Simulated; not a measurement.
# Pb2Bi2Br2O10Ba2Se2, PBE: a self-consistent calculation at fixed positions

Program: an electronic-structure code (development build), plane waves with its own PAW datasets. The cell is a stack of two films. It was generated, and needn't be a real material.

## Input

Lengths are in Å, energies in eV and positions fractional. Keys for the starting density, mixing and convergence are left out.

```yaml
crystal:
  lattice:
    - [6.977828, 0.00358, 0.01449]
    - [-2.034885, 7.379351, 0.008139]
    - [0.016317, 0.013092, 7.744543]
  atoms:
    - { symbol: Pb, position: [0.299016, 0.839017, 0.381832] }
    - { symbol: Pb, position: [0.832171, 0.228015, 0.255584] }
    - { symbol: Bi, position: [0.723244, 0.676987, 0.24352] }
    - { symbol: Bi, position: [0.334818, 0.334998, 0.390555] }
    - { symbol: Br, position: [0.152249, 0.535565, 0.073997] }
    - { symbol: Br, position: [0.131481, 0.05376, 0.073414] }
    - { symbol: O, position: [0.599879, 0.421933, 0.179939] }
    - { symbol: O, position: [0.585974, 0.918938, 0.206523] }
    - { symbol: O, position: [0.511106, 0.642267, 0.450424] }
    - { symbol: O, position: [0.505449, 0.147864, 0.4656] }
    - { symbol: Ba, position: [0.879165, 0.024945, 0.715603] }
    - { symbol: Ba, position: [0.503381, 0.466188, 0.816301] }
    - { symbol: Se, position: [0.380159, 0.941813, 0.814044] }
    - { symbol: Se, position: [0.017819, 0.560466, 0.694234] }
    - { symbol: O, position: [0.263536, 0.065701, 0.671359] }
    - { symbol: O, position: [0.105284, 0.409406, 0.827797] }
    - { symbol: O, position: [0.570686, 0.119596, 0.871992] }
    - { symbol: O, position: [0.888062, 0.696531, 0.79142] }
    - { symbol: O, position: [0.795116, 0.373406, 0.60803] }
    - { symbol: O, position: [0.510023, 0.808125, 0.687759] }
kpoints:
  mp_grid: { grid: [3, 3, 3], shift: [0.0, 0.5, 0.0] }
magnetization:
  spin_polarized: false
scf:
  occupations: { method: fermi_dirac }
  lower_state_search: "off"
hamiltonian:
  pseudopotentials: { kind: paw }
  xc: pbe
basis:
  ecutwfc: 420
```

## Result

- Free energy: -82680.1588 eV per cell, -4134.0079 eV per atom (its zero depends on the PAW datasets)
- Energy extrapolated to zero smearing: -82680.1405 eV per cell
- Valence electrons: 184
- k-points at the start of the run: 14
- Spin: not polarised

Electrons near each atom are the smooth valence density's integral over a sphere (radii in Å: Pb 1.40, Bi 1.40, Br 1.40, O 0.95, Ba 1.40, Se 1.40). The spheres may overlap, only waves up to 11 Å⁻¹ are summed, and the values aren't ionic charges.

| Atom | Electrons |
|---|---|
| Pb 1 | 11.84 |
| Pb 2 | 11.77 |
| Bi 3 | 12.94 |
| Bi 4 | 12.64 |
| Br 5 | 6.17 |
| Br 6 | 6.09 |
| O 7 | 5.65 |
| O 8 | 5.49 |
| O 9 | 5.58 |
| O 10 | 5.50 |
| Ba 11 | 7.37 |
| Ba 12 | 7.35 |
| Se 13 | 16.29 |
| Se 14 | 16.02 |
| O 15 | 5.67 |
| O 16 | 5.68 |
| O 17 | 5.73 |
| O 18 | 5.71 |
| O 19 | 5.51 |
| O 20 | 5.64 |

Long-wave Fourier components of the smooth valence density, as its integral over the cell times exp(-iG·r), in electrons:

| h k l | d, Å | Re | Im |
|---|---|---|---|
| 0 0 1 | 7.745 | -14.3 | 10.2 |
| 0 1 0 | 7.380 | -3.59 | 3.11 |
| 1 0 0 | 6.728 | -19.3 | -4.93 |
| 1 -1 0 | 5.796 | -21.0 | -8.02 |
| 0 1 1 | 5.352 | -2.37 | 5.31 |
| 0 1 -1 | 5.334 | 11.6 | -4.61 |
| 1 0 1 | 5.091 | 22.6 | 17.9 |
| 1 0 -1 | 5.066 | -5.34 | -7.95 |
| 1 -1 1 | 4.644 | 10.8 | -21.0 |
| 1 -1 -1 | 4.637 | -8.41 | 25.0 |
| 1 1 0 | 4.422 | -18.4 | -15.9 |
| 0 0 2 | 3.872 | -48.8 | 11.8 |
| 1 1 1 | 3.849 | -5.90 | -17.1 |
| 1 1 -1 | 3.831 | 0.82 | 23.6 |

This state isn't known to be the ground state.
